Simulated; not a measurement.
# Os4Sb4S4, a composed functional: a self-consistent calculation at fixed positions

Program: an electronic-structure code (development build), plane waves with its own PAW datasets. The cell is a known structure type with other elements put in, at an estimated volume. It was generated, and needn't be a real material.

## Input

Lengths are in Å, energies in eV and positions fractional. Keys for the starting density, mixing and convergence are left out.

```yaml
crystal:
  lattice:
    - [6.022479, 0.0, 0.0]
    - [0.0, 6.022479, 0.0]
    - [0.0, 0.0, 6.022479]
  atoms:
    - { symbol: Os, position: [0.9933, 0.2612, 0.0022] }
    - { symbol: Os, position: [0.0067, 0.7388, 0.5022] }
    - { symbol: Os, position: [0.5067, 0.2612, 0.5022] }
    - { symbol: Os, position: [0.4933, 0.7388, 0.0022] }
    - { symbol: Sb, position: [0.3776, 0.6276, 0.3776] }
    - { symbol: Sb, position: [0.6224, 0.3724, 0.8776] }
    - { symbol: Sb, position: [0.1224, 0.6276, 0.8776] }
    - { symbol: Sb, position: [0.8776, 0.3724, 0.3776] }
    - { symbol: S, position: [0.6224, 0.8724, 0.6224] }
    - { symbol: S, position: [0.3776, 0.1276, 0.1224] }
    - { symbol: S, position: [0.8776, 0.8724, 0.1224] }
    - { symbol: S, position: [0.1224, 0.1276, 0.6224] }
kpoints:
  mp_grid: { grid: [3, 3, 3], shift: [0.5, 0.5, 0.5] }
magnetization:
  spin_polarized: false
scf:
  occupations: { method: methfessel_paxton, width: 0.1571 }
  lower_state_search: "off"
hamiltonian:
  pseudopotentials: { kind: paw }
  xc: { exchange: rpbe, correlation: pbe }
basis:
  ecutwfc: 420
```

## Result

- Free energy: -75181.1126 eV per cell, -6265.0927 eV per atom (its zero depends on the PAW datasets)
- Energy extrapolated to zero smearing: -75181.1040 eV per cell
- Valence electrons: 148
- k-points at the start of the run: 8
- Spin: not polarised

Electrons near each atom are the smooth valence density's integral over a sphere (radii in Å: Os 1.40, Sb 1.40, S 1.32). The spheres may overlap, only waves up to 11 Å⁻¹ are summed, and the values aren't ionic charges.

| Atom | Electrons |
|---|---|
| Os 1 | 15.18 |
| Os 2 | 15.18 |
| Os 3 | 15.18 |
| Os 4 | 15.18 |
| Sb 5 | 13.59 |
| Sb 6 | 13.59 |
| Sb 7 | 13.59 |
| Sb 8 | 13.59 |
| S 9 | 5.39 |
| S 10 | 5.39 |
| S 11 | 5.39 |
| S 12 | 5.39 |

Long-wave Fourier components of the smooth valence density, as the integral over the cell of the density times exp(-iG·r), in electrons:

| h k l | d, Å | Re | Im |
|---|---|---|---|
| 0 1 0 | 6.022 | -26.1 | 0.00 |
| 1 1 0 | 4.258 | 16.6 | 0.00 |
| 1 -1 0 | 4.258 | -16.6 | 0.00 |
| 1 1 1 | 3.477 | -10.2 | -22.2 |
| 1 1 -1 | 3.477 | 10.2 | -22.2 |
| 1 -1 1 | 3.477 | 10.2 | 22.2 |
| 1 -1 -1 | 3.477 | -10.2 | 22.2 |
| 0 0 2 | 3.011 | 38.2 | 24.0 |
| 0 2 0 | 3.011 | -37.7 | 0.00 |
| 2 0 0 | 3.011 | 38.0 | 0.00 |
| 0 1 2 | 2.693 | -3.13 | -28.2 |
| 0 1 -2 | 2.693 | -3.13 | 28.2 |
| 1 2 0 | 2.693 | -28.5 | 0.00 |
| 1 -2 0 | 2.693 | 28.5 | 0.00 |

This state isn't known to be the ground state.
